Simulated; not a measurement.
# O6WCa2Ni, a composed functional: a self-consistent calculation at fixed positions

Program: an electronic-structure code (development build), plane waves with its own PAW datasets. The cell is a known structure type with other elements put in, at an estimated volume. It was generated, and needn't be a real material.

## Input

Lengths are in Å, energies in eV and positions fractional. Keys for the starting density, mixing and convergence are left out.

```yaml
crystal:
  lattice:
    - [0.0, 5.348766, 0.0]
    - [5.348766, 0.0, 0.0]
    - [2.674383, 2.674383, -3.80822]
  atoms:
    - { symbol: O, position: [0.227, 0.289, 0.0] }
    - { symbol: O, position: [0.289, 0.773, 0.0] }
    - { symbol: O, position: [0.773, 0.711, 0.0] }
    - { symbol: O, position: [0.711, 0.227, 0.0] }
    - { symbol: O, position: [0.255, 0.255, 0.49] }
    - { symbol: O, position: [0.745, 0.745, 0.51] }
    - { symbol: W, position: [0.5, 0.5, 0.0] }
    - { symbol: Ca, position: [0.75, 0.25, 0.5] }
    - { symbol: Ca, position: [0.25, 0.75, 0.5] }
    - { symbol: Ni, position: [0.0, 0.0, 0.0] }
kpoints:
  mp_grid: { grid: [4, 4, 5], shift: [0.5, 0.5, 0.0] }
magnetization:
  spin_polarized: false
scf:
  occupations: { method: fermi_dirac }
  lower_state_search: "off"
hamiltonian:
  pseudopotentials: { kind: paw }
  xc:
    exchange: { pbe: { weight: 1.0, kappa: 1.072, mu: 0.1628 } }
    correlation: pbe
basis:
  ecutwfc: 420
```

## Result

- Free energy: -23116.0230 eV per cell, -2311.6023 eV per atom (its zero depends on the PAW datasets)
- Energy extrapolated to zero smearing: -23115.9594 eV per cell
- Valence electrons: 88
- k-points at the start of the run: 40
- Spin: not polarised

Electrons near each atom are the smooth valence density's integral over a sphere (radii in Å: O 0.95, W 1.40, Ca 1.40, Ni 1.38). The spheres may overlap, only waves up to 11 Å⁻¹ are summed, and the values aren't ionic charges.

| Atom | Electrons |
|---|---|
| O 1 | 5.82 |
| O 2 | 5.82 |
| O 3 | 5.82 |
| O 4 | 5.82 |
| O 5 | 5.80 |
| O 6 | 5.80 |
| W 7 | 14.43 |
| Ca 8 | 8.43 |
| Ca 9 | 8.43 |
| Ni 10 | 18.42 |

Long-wave Fourier components of the smooth valence density, as its integral over the cell times exp(-iG·r), in electrons:

| h k l | d, Å | Re | Im |
|---|---|---|---|
| 0 1 0 | 4.377 | 4.26 | 0.00 |
| 0 1 1 | 4.377 | 4.26 | 0.00 |
| 1 0 0 | 4.377 | 4.26 | 0.00 |
| 1 0 1 | 4.377 | 4.26 | 0.00 |
| 0 0 1 | 3.808 | 20.6 | 0.00 |
| 1 1 1 | 3.782 | 19.8 | 0.00 |
| 1 -1 0 | 3.782 | 19.8 | 0.00 |
| 1 1 0 | 2.684 | 20.3 | 0.00 |
| 1 1 2 | 2.684 | 20.3 | 0.00 |
| 1 -1 1 | 2.684 | 20.3 | 0.00 |
| 1 -1 -1 | 2.684 | 20.3 | 0.00 |
| 0 2 1 | 2.674 | 22.1 | 0.00 |
| 2 0 1 | 2.674 | 22.1 | 0.00 |
| 0 1 2 | 2.294 | 6.60 | 0.00 |

This state isn't known to be the ground state.
